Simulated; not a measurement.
# SnSe4Cu2Zn, PBE: a self-consistent calculation at fixed positions

Program: an electronic-structure code (development build), plane waves with its own PAW datasets. The cell is disordered. It was generated, and needn't be a real material.

## Input

Lengths are in Å, energies in eV and positions fractional. Keys for the starting density, mixing and convergence are left out.

```yaml
crystal:
  lattice:
    - [5.48744, -1.136832, -0.060201]
    - [-0.805936, 6.069418, -0.053341]
    - [-1.015843, 1.055814, 6.50573]
  atoms:
    - { symbol: Sn, position: [0.019135, 0.699419, 0.550717] }
    - { symbol: Se, position: [0.963647, 0.557607, 0.130601] }
    - { symbol: Se, position: [0.177007, 0.26274, 0.559185] }
    - { symbol: Se, position: [0.550419, 0.623586, 0.797216] }
    - { symbol: Se, position: [0.825566, 0.243348, 0.823033] }
    - { symbol: Cu, position: [0.425345, 0.33762, 0.196308] }
    - { symbol: Cu, position: [0.323889, 0.953988, 0.925071] }
    - { symbol: Zn, position: [0.521518, 0.808163, 0.361262] }
kpoints:
  mp_grid: { grid: [4, 3, 3], shift: [0.5, 0.0, 0.5] }
magnetization:
  spin_polarized: false
scf:
  occupations: { method: fermi_dirac }
  lower_state_search: "off"
hamiltonian:
  pseudopotentials: { kind: paw }
  xc: pbe
basis:
  ecutwfc: 420
```

## Result

- Free energy: -44466.2031 eV per cell, -5558.2754 eV per atom (its zero depends on the PAW datasets)
- Energy extrapolated to zero smearing: -44466.1183 eV per cell
- Valence electrons: 128
- k-points at the start of the run: 18
- Spin: not polarised

Electrons near each atom are the smooth valence density's integral over a sphere (radii in Å: Sn 1.40, Se 1.40, Cu 1.40, Zn 1.40). The spheres may overlap, only waves up to 11 Å⁻¹ are summed, and the values aren't ionic charges.

| Atom | Electrons |
|---|---|
| Sn 1 | 11.99 |
| Se 2 | 14.70 |
| Se 3 | 14.70 |
| Se 4 | 14.67 |
| Se 5 | 14.68 |
| Cu 6 | 17.93 |
| Cu 7 | 17.96 |
| Zn 8 | 10.85 |

Long-wave Fourier components of the smooth valence density, as its integral over the cell times exp(-iG·r), in electrons:

| h k l | d, Å | Re | Im |
|---|---|---|---|
| 0 0 1 | 6.503 | 10.3 | 8.32 |
| 0 1 0 | 5.743 | -16.1 | -2.27 |
| 1 0 0 | 5.234 | -9.36 | -15.7 |
| 1 -1 0 | 4.644 | -3.31 | -8.93 |
| 0 1 1 | 4.570 | 1.89 | 8.22 |
| 1 0 -1 | 4.404 | -5.83 | -3.55 |
| 1 -1 -1 | 4.251 | -7.71 | -12.3 |
| 0 1 -1 | 4.081 | 2.72 | -15.0 |
| 1 0 1 | 3.814 | -18.3 | 10.7 |
| 1 -1 1 | 3.436 | -27.9 | -21.5 |
| 1 1 0 | 3.385 | -13.9 | -16.9 |
| 0 0 2 | 3.251 | -6.29 | 2.55 |
| 1 1 -1 | 3.037 | -17.7 | -29.1 |
| 1 -1 -2 | 2.994 | 5.05 | 4.78 |

This state isn't known to be the ground state.
